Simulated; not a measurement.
# Ge2O5Li4, a composed functional: a self-consistent calculation at fixed positions

Program: an electronic-structure code (development build), plane waves with its own PAW datasets. The cell is a crystal's, with a point defect. It was generated, and needn't be a real material.

## Input

Lengths are in Å, energies in eV and positions fractional. Keys for the starting density, mixing and convergence are left out.

```yaml
crystal:
  lattice:
    - [0.001752, 5.563066, 0.000391]
    - [4.890844, -2.779993, -0.017095]
    - [0.01699, -0.000346, -4.867826]
  atoms:
    - { symbol: Ge, position: [0.178039, 0.002868, 0.481999] }
    - { symbol: Ge, position: [0.817562, 0.988133, 0.991115] }
    - { symbol: O, position: [0.134838, 0.010839, 0.12445] }
    - { symbol: O, position: [0.869887, 0.992278, 0.629693] }
    - { symbol: Li, position: [0.537393, 0.362674, 0.994423] }
    - { symbol: Li, position: [0.489735, 0.658772, 0.482199] }
    - { symbol: Li, position: [0.16417, 0.66113, 0.981826] }
    - { symbol: Li, position: [0.798733, 0.350491, 0.470755] }
    - { symbol: O, position: [0.468888, 0.305649, 0.598335] }
    - { symbol: O, position: [0.176675, 0.701735, 0.590127] }
    - { symbol: O, position: [0.8302, 0.295533, 0.09448] }
kpoints:
  mp_grid: { grid: [4, 4, 4], shift: [0.5, 0.5, 0.0] }
magnetization:
  spin_polarized: false
scf:
  occupations: { method: fermi_dirac }
  lower_state_search: "off"
hamiltonian:
  pseudopotentials: { kind: paw }
  xc:
    exchange: { pbe: { weight: 1.0, kappa: 0.473, mu: 0.2008 } }
    correlation: { pbe: { weight: 1.0, beta: 0.0882 } }
basis:
  ecutwfc: 420
```

## Result

- Free energy: -12186.6357 eV per cell, -1107.8760 eV per atom (its zero depends on the PAW datasets)
- Energy extrapolated to zero smearing: -12186.6357 eV per cell
- Valence electrons: 70
- k-points at the start of the run: 32
- Spin: not polarised

Electrons near each atom are the smooth valence density's integral over a sphere (radii in Å: Ge 1.40, O 0.95, Li 1.40). The spheres may overlap, only waves up to 11 Å⁻¹ are summed, and the values aren't ionic charges.

| Atom | Electrons |
|---|---|
| Ge 1 | 14.76 |
| Ge 2 | 14.21 |
| O 3 | 5.80 |
| O 4 | 5.78 |
| Li 5 | 3.23 |
| Li 6 | 3.15 |
| Li 7 | 3.12 |
| Li 8 | 3.63 |
| O 9 | 5.73 |
| O 10 | 5.71 |
| O 11 | 5.73 |

Long-wave Fourier components of the smooth valence density, as its integral over the cell times exp(-iG·r), in electrons:

| h k l | d, Å | Re | Im |
|---|---|---|---|
| 0 1 0 | 4.892 | 23.7 | -4.29 |
| 0 0 1 | 4.868 | -4.22 | 2.18 |
| 1 0 0 | 4.837 | 14.1 | -0.30 |
| 1 -1 0 | 4.835 | 8.25 | -5.17 |
| 0 1 1 | 3.462 | -1.60 | -4.65 |
| 0 1 -1 | 3.438 | 4.79 | -1.98 |
| 1 0 1 | 3.437 | 3.45 | 15.6 |
| 1 -1 -1 | 3.436 | 0.99 | 13.9 |
| 1 0 -1 | 3.425 | 4.93 | 21.4 |
| 1 -1 1 | 3.424 | -4.44 | 16.8 |
| 1 1 0 | 2.814 | 23.5 | 4.13 |
| 1 -2 0 | 2.813 | 23.7 | 3.47 |
| 2 -1 0 | 2.781 | -21.9 | 3.33 |
| 0 2 0 | 2.446 | 12.5 | 3.60 |

This state isn't known to be the ground state.
